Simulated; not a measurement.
# Ge4Rh4Lu4, a composed functional: a self-consistent calculation at fixed positions

Program: an electronic-structure code (development build), plane waves with its own PAW datasets. The cell is strained, with displaced atoms. It was generated, and needn't be a real material.

## Input

Lengths are in Å, energies in eV and positions fractional. Keys for the starting density, mixing and convergence are left out.

```yaml
crystal:
  lattice:
    - [6.741186, -0.000652, 0.035262]
    - [-0.000408, 4.196695, 0.010703]
    - [0.039225, 0.019021, 7.453294]
  atoms:
    - { symbol: Ge, position: [0.795431, 0.30244, 0.613909] }
    - { symbol: Ge, position: [0.7088, 0.750972, 0.111026] }
    - { symbol: Ge, position: [0.269941, 0.258823, 0.874211] }
    - { symbol: Ge, position: [0.212696, 0.743829, 0.385952] }
    - { symbol: Rh, position: [0.142507, 0.304316, 0.548421] }
    - { symbol: Rh, position: [0.339827, 0.735874, 0.055194] }
    - { symbol: Rh, position: [0.659745, 0.253733, 0.940146] }
    - { symbol: Rh, position: [0.839721, 0.795053, 0.443992] }
    - { symbol: Lu, position: [0.509206, 0.283725, 0.297737] }
    - { symbol: Lu, position: [0.988483, 0.770295, 0.793275] }
    - { symbol: Lu, position: [0.004945, 0.251388, 0.200129] }
    - { symbol: Lu, position: [0.508473, 0.771175, 0.680589] }
kpoints:
  mp_grid: { grid: [3, 4, 3], shift: [0.5, 0.5, 0.5] }
magnetization:
  spin_polarized: false
scf:
  occupations: { method: cold, width: 0.2363 }
  lower_state_search: "off"
hamiltonian:
  pseudopotentials: { kind: paw }
  xc: { exchange: r2scan, correlation: pbe }
basis:
  ecutwfc: 500
```

## Result

- Free energy: -101845.5929 eV per cell, -8487.1327 eV per atom (its zero depends on the PAW datasets)
- Energy extrapolated to zero smearing: -101845.5861 eV per cell
- Valence electrons: 224
- k-points at the start of the run: 18
- Spin: not polarised

Electrons near each atom are the smooth valence density's integral over a sphere (radii in Å: Ge 1.40, Rh 1.40, Lu 1.40). The spheres may overlap, only waves up to 11 Å⁻¹ are summed, and the values aren't ionic charges.

| Atom | Electrons |
|---|---|
| Ge 1 | 13.52 |
| Ge 2 | 13.35 |
| Ge 3 | 13.26 |
| Ge 4 | 13.48 |
| Rh 5 | 16.66 |
| Rh 6 | 16.46 |
| Rh 7 | 16.47 |
| Rh 8 | 16.57 |
| Lu 9 | 22.95 |
| Lu 10 | 22.98 |
| Lu 11 | 22.92 |
| Lu 12 | 22.91 |

Long-wave Fourier components of the smooth valence density, as the integral over the cell of the density times exp(-iG·r), in electrons:

| h k l | d, Å | Re | Im |
|---|---|---|---|
| 0 0 1 | 7.453 | -4.10 | -0.26 |
| 1 0 0 | 6.741 | 3.07 | 3.97 |
| 1 0 1 | 5.026 | -12.9 | 1.54 |
| 1 0 -1 | 4.973 | -8.18 | -3.26 |
| 0 1 0 | 4.197 | -6.12 | 0.93 |
| 0 0 2 | 3.727 | -16.8 | -3.54 |
| 0 1 1 | 3.665 | -23.8 | 0.98 |
| 0 1 -1 | 3.649 | 29.2 | -6.93 |
| 1 -1 0 | 3.563 | 3.69 | 7.72 |
| 1 1 0 | 3.562 | 1.68 | 1.53 |
| 2 0 0 | 3.370 | 18.1 | -5.11 |
| 1 0 2 | 3.276 | 12.2 | 2.08 |
| 1 0 -2 | 3.247 | -16.1 | -3.39 |
| 1 1 1 | 3.226 | 9.08 | -8.79 |

This state isn't known to be the ground state.
